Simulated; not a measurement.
# Gd4C4B3, PBE: a self-consistent calculation at fixed positions

Program: an electronic-structure code (development build), plane waves with its own PAW datasets. The cell matches entry 4321692 of the Crystallography Open Database, at 1.015 times its volume per atom.

## Input

Lengths are in Å, energies in eV and positions fractional. Keys for the starting density, mixing and convergence are left out.

```yaml
crystal:
  lattice:
    - [3.655194, 0.0, 0.0]
    - [-0.015467, 3.692349, 0.0]
    - [-1.403918, -0.699733, 11.805523]
  atoms:
    - { symbol: Gd, position: [0.198, 0.9717, 0.34983] }
    - { symbol: Gd, position: [0.802, 0.0283, 0.65017] }
    - { symbol: Gd, position: [0.6124, 0.4354, 0.13729] }
    - { symbol: Gd, position: [0.3876, 0.5646, 0.86271] }
    - { symbol: C, position: [0.123, 0.927, 0.1202] }
    - { symbol: C, position: [0.877, 0.073, 0.8798] }
    - { symbol: C, position: [0.697, 0.464, 0.3317] }
    - { symbol: C, position: [0.303, 0.536, 0.6683] }
    - { symbol: B, position: [0.0, 0.0, 0.0] }
    - { symbol: B, position: [0.74, 0.477, 0.455] }
    - { symbol: B, position: [0.26, 0.523, 0.545] }
kpoints:
  mp_grid: { grid: [5, 5, 2], shift: [0.0, 0.0, 0.0] }
magnetization:
  spin_polarized: false
scf:
  occupations: { method: fermi_dirac }
  lower_state_search: "off"
hamiltonian:
  pseudopotentials: { kind: paw }
  xc: pbe
basis:
  ecutwfc: 420
```

## Result

- Free energy: -38776.0072 eV per cell, -3525.0916 eV per atom (its zero depends on the PAW datasets)
- Energy extrapolated to zero smearing: -38774.4840 eV per cell
- Valence electrons: 97
- k-points at the start of the run: 26
- Spin: not polarised

Electrons near each atom are the smooth valence density's integral over a sphere (radii in Å: Gd 1.40, C 1.06, B 1.15). The spheres may overlap, only waves up to 11 Å⁻¹ are summed, and the values aren't ionic charges.

| Atom | Electrons |
|---|---|
| Gd 1 | 15.86 |
| Gd 2 | 15.86 |
| Gd 3 | 15.97 |
| Gd 4 | 15.97 |
| C 5 | 3.87 |
| C 6 | 3.87 |
| C 7 | 4.00 |
| C 8 | 4.00 |
| B 9 | 3.56 |
| B 10 | 3.15 |
| B 11 | 3.15 |

Long-wave Fourier components of the smooth valence density, as the integral over the cell of the density times exp(-iG·r), in electrons:

| h k l | d, Å | Re | Im |
|---|---|---|---|
| 0 0 1 | 11.806 | 1.38 | 0.00 |
| 0 0 2 | 5.903 | -11.0 | 0.00 |
| 0 0 3 | 3.935 | 4.01 | 0.00 |
| 0 1 0 | 3.686 | -0.62 | 0.00 |
| 1 0 0 | 3.630 | -6.91 | 0.00 |
| 1 0 -1 | 3.591 | -6.99 | 0.00 |
| 0 1 -1 | 3.579 | -13.5 | 0.00 |
| 0 1 1 | 3.461 | -19.7 | 0.00 |
| 1 0 1 | 3.359 | -13.7 | 0.00 |
| 1 0 -2 | 3.269 | -22.1 | 0.00 |
| 0 1 -2 | 3.213 | 7.21 | 0.00 |
| 0 1 2 | 3.046 | -10.1 | 0.00 |
| 0 0 4 | 2.951 | -41.0 | 0.00 |
| 1 0 2 | 2.940 | 25.8 | 0.00 |

This state isn't known to be the ground state. Spin polarisation was switched off, and a magnetic state may lie much lower.
